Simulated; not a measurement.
# Bi4O4I4, r2SCAN: a self-consistent calculation at fixed positions

Program: an electronic-structure code (development build), plane waves with its own PAW datasets. The cell is a slab in vacuum. It was generated, and needn't be a real material.

## Input

Lengths are in Å, energies in eV and positions fractional. Keys for the starting density, mixing and convergence are left out.

```yaml
crystal:
  lattice:
    - [7.240095, 0.0, 0.0]
    - [-0.002986, -4.137647, 0.0]
    - [0.0, 0.0, 23.55824536]
  atoms:
    - { symbol: Bi, position: [0.164996, 0.524017, 0.45559668] }
    - { symbol: Bi, position: [0.159288, 0.524947, 0.63919214] }
    - { symbol: Bi, position: [0.833836, 0.945882, 0.37258769] }
    - { symbol: Bi, position: [0.843269, 0.098184, 0.54261032] }
    - { symbol: O, position: [0.092644, 0.050985, 0.44727822] }
    - { symbol: O, position: [0.007352, 0.02227, 0.62363695] }
    - { symbol: O, position: [0.964033, 0.599826, 0.36080786] }
    - { symbol: O, position: [0.011366, 0.42458, 0.53759211] }
    - { symbol: I, position: [0.675038, 0.47954, 0.45449843] }
    - { symbol: I, position: [0.699337, 0.416886, 0.6238449] }
    - { symbol: I, position: [0.315049, 0.030125, 0.36792754] }
    - { symbol: I, position: [0.326661, 0.040638, 0.54458579] }
kpoints:
  mp_grid: { grid: [3, 4, 1], shift: [0.0, 0.0, 0.0] }
magnetization:
  spin_polarized: false
scf:
  occupations: { method: fermi_dirac }
  lower_state_search: "off"
hamiltonian:
  pseudopotentials: { kind: paw }
  xc: r2scan
efield:
  axis: 3
  dipole_correction: true
basis:
  ecutwfc: 500
```

## Result

- Free energy: -82020.5373 eV per cell, -6835.0448 eV per atom (its zero depends on the PAW datasets)
- Energy extrapolated to zero smearing: -82020.4812 eV per cell
- Valence electrons: 152
- k-points at the start of the run: 7
- Spin: not polarised

Electrons near each atom are the smooth valence density's integral over a sphere (radii in Å: Bi 1.40, O 0.95, I 1.40). The spheres may overlap, only waves up to 11 Å⁻¹ are summed, and the values aren't ionic charges.

| Atom | Electrons |
|---|---|
| Bi 1 | 12.79 |
| Bi 2 | 12.51 |
| Bi 3 | 13.30 |
| Bi 4 | 13.33 |
| O 5 | 5.75 |
| O 6 | 5.61 |
| O 7 | 5.87 |
| O 8 | 5.88 |
| I 9 | 15.24 |
| I 10 | 15.25 |
| I 11 | 15.14 |
| I 12 | 15.17 |

Long-wave Fourier components of the smooth valence density, as its integral over the cell times exp(-iG·r), in electrons:

| h k l | d, Å | Re | Im |
|---|---|---|---|
| 0 0 1 | 23.558 | -124 | -1.11 |
| 0 0 2 | 11.779 | 56.7 | 1.42 |
| 0 0 3 | 7.853 | 7.34 | -0.70 |
| 1 0 0 | 7.240 | 24.3 | -2.07 |
| 1 0 1 | 6.921 | -21.5 | 2.77 |
| 1 0 -1 | 6.921 | -16.4 | -0.09 |
| 1 0 2 | 6.168 | 10.6 | -1.93 |
| 1 0 -2 | 6.168 | 2.94 | 1.39 |
| 0 0 4 | 5.890 | -35.3 | -0.50 |
| 1 0 3 | 5.323 | 1.25 | 1.46 |
| 1 0 -3 | 5.323 | 7.08 | 0.14 |
| 0 0 5 | 4.712 | 23.5 | 1.20 |
| 1 0 4 | 4.569 | -7.74 | -2.67 |
| 1 0 -4 | 4.569 | -7.12 | -3.73 |

This state isn't known to be the ground state.
